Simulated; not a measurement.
# Cr4Cd2S8, PBEsol: a self-consistent calculation at fixed positions

Program: an electronic-structure code (development build), plane waves with its own PAW datasets. The cell is a crystal's, with a point defect. It was generated, and needn't be a real material.

## Input

Lengths are in Å, energies in eV and positions fractional. Keys for the starting density, mixing and convergence are left out.

```yaml
crystal:
  lattice:
    - [-0.018591, 5.072531, 5.161144]
    - [4.827906, 0.126269, 5.016284]
    - [5.006129, 5.105894, -0.051954]
  atoms:
    - { symbol: Cr, position: [0.647543, 0.626223, 0.586336] }
    - { symbol: Cr, position: [0.100675, 0.651298, 0.644585] }
    - { symbol: Cd, position: [0.617575, 0.643199, 0.119288] }
    - { symbol: Cr, position: [0.615107, 0.128046, 0.637057] }
    - { symbol: S, position: [0.432306, 0.347936, 0.398323] }
    - { symbol: S, position: [0.407484, 0.865228, 0.875152] }
    - { symbol: S, position: [0.425107, 0.37401, 0.829718] }
    - { symbol: S, position: [0.893018, 0.412522, 0.867182] }
    - { symbol: S, position: [0.84361, 0.390713, 0.399895] }
    - { symbol: S, position: [0.845649, 0.838753, 0.881311] }
    - { symbol: S, position: [0.366956, 0.846935, 0.39689] }
    - { symbol: S, position: [0.874716, 0.854672, 0.404678] }
    - { symbol: Cd, position: [0.999288, 0.990396, 0.009] }
    - { symbol: Cr, position: [0.228515, 0.270429, 0.26409] }
kpoints:
  mp_grid: { grid: [3, 3, 3], shift: [0.0, 0.0, 0.5] }
magnetization:
  spin_polarized: false
scf:
  occupations: { method: fermi_dirac }
  lower_state_search: "off"
hamiltonian:
  pseudopotentials: { kind: paw }
  xc: pbesol
basis:
  ecutwfc: 420
```

## Result

- Free energy: -36844.8215 eV per cell, -2631.7730 eV per atom (its zero depends on the PAW datasets)
- Energy extrapolated to zero smearing: -36844.4572 eV per cell
- Valence electrons: 144
- k-points at the start of the run: 14
- Spin: not polarised

Electrons near each atom are the smooth valence density's integral over a sphere (radii in Å: Cr 1.40, Cd 1.40, S 1.32). The spheres may overlap, only waves up to 11 Å⁻¹ are summed, and the values aren't ionic charges.

| Atom | Electrons |
|---|---|
| Cr 1 | 13.65 |
| Cr 2 | 13.66 |
| Cd 3 | 19.44 |
| Cr 4 | 13.85 |
| S 5 | 5.46 |
| S 6 | 5.49 |
| S 7 | 5.40 |
| S 8 | 5.47 |
| S 9 | 5.62 |
| S 10 | 5.73 |
| S 11 | 5.45 |
| S 12 | 5.48 |
| Cd 13 | 19.01 |
| Cr 14 | 13.16 |

Long-wave Fourier components of the smooth valence density, as its integral over the cell times exp(-iG·r), in electrons:

| h k l | d, Å | Re | Im |
|---|---|---|---|
| 0 0 1 | 5.900 | 0.20 | 3.40 |
| 1 0 0 | 5.843 | -3.84 | 14.5 |
| 1 1 1 | 5.817 | -9.32 | -10.1 |
| 0 1 0 | 5.623 | -4.64 | 15.0 |
| 1 1 0 | 5.111 | 0.93 | -4.35 |
| 1 0 1 | 5.023 | 4.97 | 3.30 |
| 0 1 1 | 4.922 | 7.53 | 8.48 |
| 2 1 1 | 3.618 | 30.8 | 0.48 |
| 1 0 -1 | 3.618 | 20.6 | -1.36 |
| 1 1 2 | 3.574 | 21.2 | -11.6 |
| 0 1 -1 | 3.549 | 20.6 | 2.11 |
| 1 2 1 | 3.477 | 29.5 | -7.72 |
| 1 -1 0 | 3.460 | 28.7 | -4.63 |
| 2 1 0 | 3.108 | 26.2 | 21.3 |

This state isn't known to be the ground state.
